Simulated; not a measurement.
# Pd3Gd3Zn3, PBE +U: a self-consistent calculation at fixed positions

Program: an electronic-structure code (development build), plane waves with its own PAW datasets. The cell is a slab in vacuum. It was generated, and needn't be a real material.

## Input

Lengths are in Å, energies in eV and positions fractional. Keys for the starting density, mixing and convergence are left out.

```yaml
crystal:
  lattice:
    - [3.941836, 0.0, 0.0]
    - [-0.10263, -7.441135, 0.0]
    - [0.0, 0.0, 21.89323759]
  atoms:
    - { symbol: Pd, position: [0.519541, 0.429432, 0.48622213], spin: 1.0 }
    - { symbol: Pd, position: [0.539774, 0.925234, 0.59715657], spin: 1.0 }
    - { symbol: Gd, position: [0.026826, 0.733812, 0.51773711], spin: 7.0 }
    - { symbol: Gd, position: [0.021243, 0.237823, 0.56395001], spin: 7.0 }
    - { symbol: Gd, position: [0.036048, 0.33967, 0.39133873], spin: 7.0 }
    - { symbol: Pd, position: [0.994794, 0.928278, 0.38824774], spin: 1.0 }
    - { symbol: Zn, position: [0.488506, 0.554539, 0.61175226], spin: 0.0 }
    - { symbol: Zn, position: [0.496639, 0.057184, 0.47226466], spin: 0.0 }
    - { symbol: Zn, position: [0.53504, 0.70145, 0.38947032], spin: 0.0 }
kpoints:
  mp_grid: { grid: [5, 3, 1], shift: [0.5, 0.0, 0.0] }
magnetization:
  spin_polarized: true
scf:
  occupations: { method: gaussian, width: 0.0489 }
hamiltonian:
  pseudopotentials: { kind: paw }
  xc: pbe
  hubbard:
    projectors: all-electron-ortho-atomic
    sites: [{ species: Gd, l: f, u_eff: 5.78 }]
efield:
  axis: 3
  dipole_correction: true
  amplitude: -0.049
basis:
  ecutwfc: 420
```

## Result

- Free energy: -58873.4468 eV per cell, -6541.4941 eV per atom (its zero depends on the PAW datasets)
- Energy extrapolated to zero smearing: -58873.4404 eV per cell
- Valence electrons: 144
- k-points at the start of the run: 8
- Spin: collinear
- Total spin moment of the cell: about 22.6 μB

Electrons near each atom are the smooth valence density's integral over a sphere (radii in Å: Pd 1.40, Gd 1.40, Zn 1.40). The spheres may overlap, only waves up to 11 Å⁻¹ are summed, and the values aren't ionic charges. The spin moments are the program's own, from other spheres that don't overlap.

| Atom | Electrons | Spin moment, μB |
|---|---|---|
| Pd 1 | 17.33 | -0.04 |
| Pd 2 | 17.16 | -0.03 |
| Gd 3 | 15.62 | 7.12 |
| Gd 4 | 15.63 | 7.16 |
| Gd 5 | 15.58 | 7.14 |
| Pd 6 | 17.15 | 0.00 |
| Zn 7 | 11.03 | 0.05 |
| Zn 8 | 11.15 | 0.01 |
| Zn 9 | 11.13 | 0.00 |

Long-wave Fourier components of the smooth valence density, as the integral over the cell of the density times exp(-iG·r), in electrons:

| h k l | d, Å | Re | Im |
|---|---|---|---|
| 0 0 1 | 21.893 | -124 | -7.09 |
| 0 0 2 | 10.947 | 72.9 | 8.41 |
| 0 1 0 | 7.441 | 2.55 | 4.76 |
| 0 0 3 | 7.298 | -15.5 | -2.33 |
| 0 1 1 | 7.045 | -1.77 | -3.24 |
| 0 1 -1 | 7.045 | -0.75 | -1.77 |
| 0 1 2 | 6.154 | -1.33 | -2.61 |
| 0 1 -2 | 6.154 | -3.04 | -3.02 |
| 0 0 4 | 5.473 | -24.4 | -7.60 |
| 0 1 3 | 5.210 | 5.59 | 9.51 |
| 0 1 -3 | 5.210 | 7.66 | 6.01 |
| 0 1 4 | 4.409 | -9.32 | -12.9 |
| 0 1 -4 | 4.409 | -11.9 | -4.98 |
| 0 0 5 | 4.379 | 34.4 | 15.2 |

A later search on this cell and these settings reached a lower state, so the state above isn't the ground state.
